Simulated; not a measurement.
# Os2LuSi2, a composed functional: a self-consistent calculation at fixed positions

Program: an electronic-structure code (development build), plane waves with its own PAW datasets. The cell is disordered. It was generated, and needn't be a real material.

## Input

Lengths are in Å, energies in eV and positions fractional. Keys for the starting density, mixing and convergence are left out.

```yaml
crystal:
  lattice:
    - [4.158572, -0.588488, -0.45515]
    - [0.963201, 4.438825, 0.457075]
    - [0.233385, 0.36354, 4.705512]
  atoms:
    - { symbol: Os, position: [0.819458, 0.364086, 0.406571] }
    - { symbol: Os, position: [0.356984, 0.060448, 0.58024] }
    - { symbol: Lu, position: [0.90802, 0.696479, 0.856899] }
    - { symbol: Si, position: [0.420519, 0.297312, 0.025618] }
    - { symbol: Si, position: [0.426676, 0.796864, 0.18202] }
kpoints:
  mp_grid: { grid: [4, 4, 4], shift: [0.5, 0.5, 0.5] }
magnetization:
  spin_polarized: false
scf:
  occupations: { method: fermi_dirac }
  lower_state_search: "off"
hamiltonian:
  pseudopotentials: { kind: paw }
  xc:
    exchange: { pbe: { weight: 1.0, kappa: 1.009, mu: 0.253 } }
    correlation: lda
basis:
  ecutwfc: 420
```

## Result

- Free energy: -39237.2412 eV per cell, -7847.4482 eV per atom (its zero depends on the PAW datasets)
- Energy extrapolated to zero smearing: -39237.1666 eV per cell
- Valence electrons: 65
- k-points at the start of the run: 32
- Spin: not polarised

Electrons near each atom are the smooth valence density's integral over a sphere (radii in Å: Os 1.40, Lu 1.40, Si 1.40). The spheres may overlap, only waves up to 11 Å⁻¹ are summed, and the values aren't ionic charges.

| Atom | Electrons |
|---|---|
| Os 1 | 14.98 |
| Os 2 | 15.02 |
| Lu 3 | 23.19 |
| Si 4 | 3.76 |
| Si 5 | 3.83 |

Long-wave Fourier components of the smooth valence density, as its integral over the cell times exp(-iG·r), in electrons:

| h k l | d, Å | Re | Im |
|---|---|---|---|
| 0 0 1 | 4.628 | -5.02 | 12.9 |
| 0 1 0 | 4.473 | -3.53 | 5.75 |
| 1 0 0 | 4.202 | 10.8 | 10.5 |
| 0 1 1 | 3.574 | -22.3 | 23.8 |
| 1 0 -1 | 3.247 | 9.22 | -3.31 |
| 1 1 0 | 3.186 | -18.6 | -2.84 |
| 1 0 1 | 2.991 | 9.62 | 11.9 |
| 1 -1 0 | 2.953 | -7.13 | -27.7 |
| 0 1 -1 | 2.949 | 7.84 | 15.3 |
| 1 -1 -1 | 2.726 | -3.91 | -8.02 |
| 1 1 1 | 2.718 | -15.2 | 0.92 |
| 1 1 -1 | 2.539 | 5.31 | 29.6 |
| 0 0 2 | 2.314 | 2.90 | 14.0 |
| 1 -1 1 | 2.305 | 22.0 | 3.68 |

This state isn't known to be the ground state.
